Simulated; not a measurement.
# TeCu2S4Cd, PBEsol with spin-orbit coupling: a self-consistent calculation at fixed positions

Program: an electronic-structure code (development build), plane waves with its own PAW datasets. The cell is a known structure type with other elements put in, then strained and with its atoms displaced. It was generated, and needn't be a real material.

## Input

Lengths are in Å, energies in eV and positions fractional. Keys for the starting density, mixing and convergence are left out.

```yaml
crystal:
  lattice:
    - [-0.079997, 5.843314, -0.008524]
    - [5.764943, -0.079997, 0.037615]
    - [2.806308, 2.889854, -5.531322]
  atoms:
    - { symbol: Te, position: [0.506303, 0.515213, 0.996085] }
    - { symbol: Cu, position: [0.245723, 0.749083, 0.506347], spin: 1, spin_axis: [0.41012, 0.42233, -0.80836] }
    - { symbol: Cu, position: [0.74593, 0.256419, 0.49679], spin: 1, spin_axis: [0.41012, 0.42233, -0.80836] }
    - { symbol: S, position: [0.403831, 0.406247, 0.727489] }
    - { symbol: S, position: [0.592739, 0.133105, 0.273161] }
    - { symbol: S, position: [0.865709, 0.844861, 0.733585] }
    - { symbol: S, position: [0.143788, 0.597605, 0.266558] }
    - { symbol: Cd, position: [0.00011, 0.997745, 0.0008] }
kpoints:
  mp_grid: { grid: [4, 4, 3], shift: [0.5, 0.0, 0.0] }
magnetization:
  noncollinear: true
  spin_orbit: true
scf:
  occupations: { method: gaussian, width: 0.0132 }
hamiltonian:
  pseudopotentials: { kind: paw_fr }
  xc: pbesol
basis:
  ecutwfc: 420
```

## Result

- Free energy: -31808.3285 eV per cell, -3976.0411 eV per atom (its zero depends on the PAW datasets)
- Energy extrapolated to zero smearing: -31808.3285 eV per cell
- Valence electrons: 98
- k-points at the start of the run: 48
- Spin: spinor wavefunctions, with every site's spin moment under 0.01 μB

Electrons near each atom are the smooth valence density's integral over a sphere (radii in Å: Te 1.40, Cu 1.40, S 1.32, Cd 1.40). The spheres may overlap, only waves up to 11 Å⁻¹ are summed, and the values aren't ionic charges.

| Atom | Electrons |
|---|---|
| Te 1 | 14.26 |
| Cu 2 | 18.46 |
| Cu 3 | 18.36 |
| S 4 | 5.33 |
| S 5 | 5.31 |
| S 6 | 5.44 |
| S 7 | 5.37 |
| Cd 8 | 18.58 |

Long-wave Fourier components of the smooth valence density, as its integral over the cell times exp(-iG·r), in electrons:

| h k l | d, Å | Re | Im |
|---|---|---|---|
| 0 0 1 | 5.545 | -6.49 | 0.53 |
| 1 0 1 | 5.174 | 3.91 | 0.39 |
| 1 0 0 | 5.163 | 2.60 | 0.24 |
| 0 1 0 | 5.141 | 1.66 | 1.92 |
| 0 1 1 | 5.087 | 2.34 | 0.69 |
| 1 -1 0 | 4.160 | -4.96 | -1.33 |
| 1 1 1 | 4.047 | -5.03 | -1.69 |
| 1 -1 1 | 3.346 | 55.2 | 13.6 |
| 1 -1 -1 | 3.310 | 54.0 | -10.0 |
| 1 1 0 | 3.280 | 54.0 | 10.8 |
| 1 1 2 | 3.258 | 54.2 | -12.7 |
| 0 1 -1 | 3.130 | 7.20 | 1.84 |
| 1 0 2 | 3.128 | 3.35 | -0.13 |
| 1 0 -1 | 3.120 | 4.80 | 0.48 |

This state isn't known to be the ground state.
